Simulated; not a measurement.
# Ge2NdLuAu2, PBE: a self-consistent calculation at fixed positions

Program: an electronic-structure code (development build), plane waves with its own PAW datasets. The cell is a crystal's, with a point defect. It was generated, and needn't be a real material.

## Input

Lengths are in Å, energies in eV and positions fractional. Keys for the starting density, mixing and convergence are left out.

```yaml
crystal:
  lattice:
    - [4.45629, -0.036652, -0.023236]
    - [-2.259886, 3.853459, 0.025926]
    - [-0.037761, 0.026849, 7.211135]
  atoms:
    - { symbol: Ge, position: [0.349998, 0.711997, 0.292997] }
    - { symbol: Ge, position: [0.655945, 0.31867, 0.787511] }
    - { symbol: Nd, position: [0.998977, 0.00278, 0.996439] }
    - { symbol: Lu, position: [0.996028, 0.009187, 0.490099] }
    - { symbol: Au, position: [0.33545, 0.636465, 0.688367] }
    - { symbol: Au, position: [0.656696, 0.307022, 0.216136] }
kpoints:
  mp_grid: { grid: [5, 5, 3], shift: [0.0, 0.5, 0.0] }
magnetization:
  spin_polarized: false
scf:
  occupations: { method: fermi_dirac }
  lower_state_search: "off"
hamiltonian:
  pseudopotentials: { kind: paw }
  xc: pbe
basis:
  ecutwfc: 420
```

## Result

- Free energy: -56954.6602 eV per cell, -9492.4434 eV per atom (its zero depends on the PAW datasets)
- Energy extrapolated to zero smearing: -56954.3496 eV per cell
- Valence electrons: 105
- k-points at the start of the run: 38
- Spin: not polarised

Electrons near each atom are the smooth valence density's integral over a sphere (radii in Å: Ge 1.40, Nd 1.40, Lu 1.40, Au 1.40). The spheres may overlap, only waves up to 11 Å⁻¹ are summed, and the values aren't ionic charges.

| Atom | Electrons |
|---|---|
| Ge 1 | 13.22 |
| Ge 2 | 13.07 |
| Nd 3 | 11.59 |
| Lu 4 | 22.88 |
| Au 5 | 18.01 |
| Au 6 | 18.08 |

Long-wave Fourier components of the smooth valence density, as its integral over the cell times exp(-iG·r), in electrons:

| h k l | d, Å | Re | Im |
|---|---|---|---|
| 0 0 1 | 7.211 | -14.3 | -1.93 |
| 1 -1 0 | 3.881 | 2.44 | 2.80 |
| 0 1 0 | 3.835 | 6.61 | -3.11 |
| 1 0 0 | 3.825 | 0.42 | 0.40 |
| 0 0 2 | 3.605 | -13.7 | -1.91 |
| 1 -1 -1 | 3.435 | -4.86 | -16.4 |
| 1 -1 1 | 3.399 | -15.6 | -8.52 |
| 0 1 1 | 3.396 | -10.9 | -16.5 |
| 1 0 -1 | 3.387 | -13.9 | 10.2 |
| 0 1 -1 | 3.375 | -6.79 | -4.00 |
| 1 0 1 | 3.372 | -5.13 | 10.4 |
| 1 -1 -2 | 2.658 | 35.0 | 1.16 |
| 0 1 2 | 2.636 | 35.1 | 7.59 |
| 1 0 -2 | 2.631 | 41.2 | -4.67 |

This state isn't known to be the ground state.
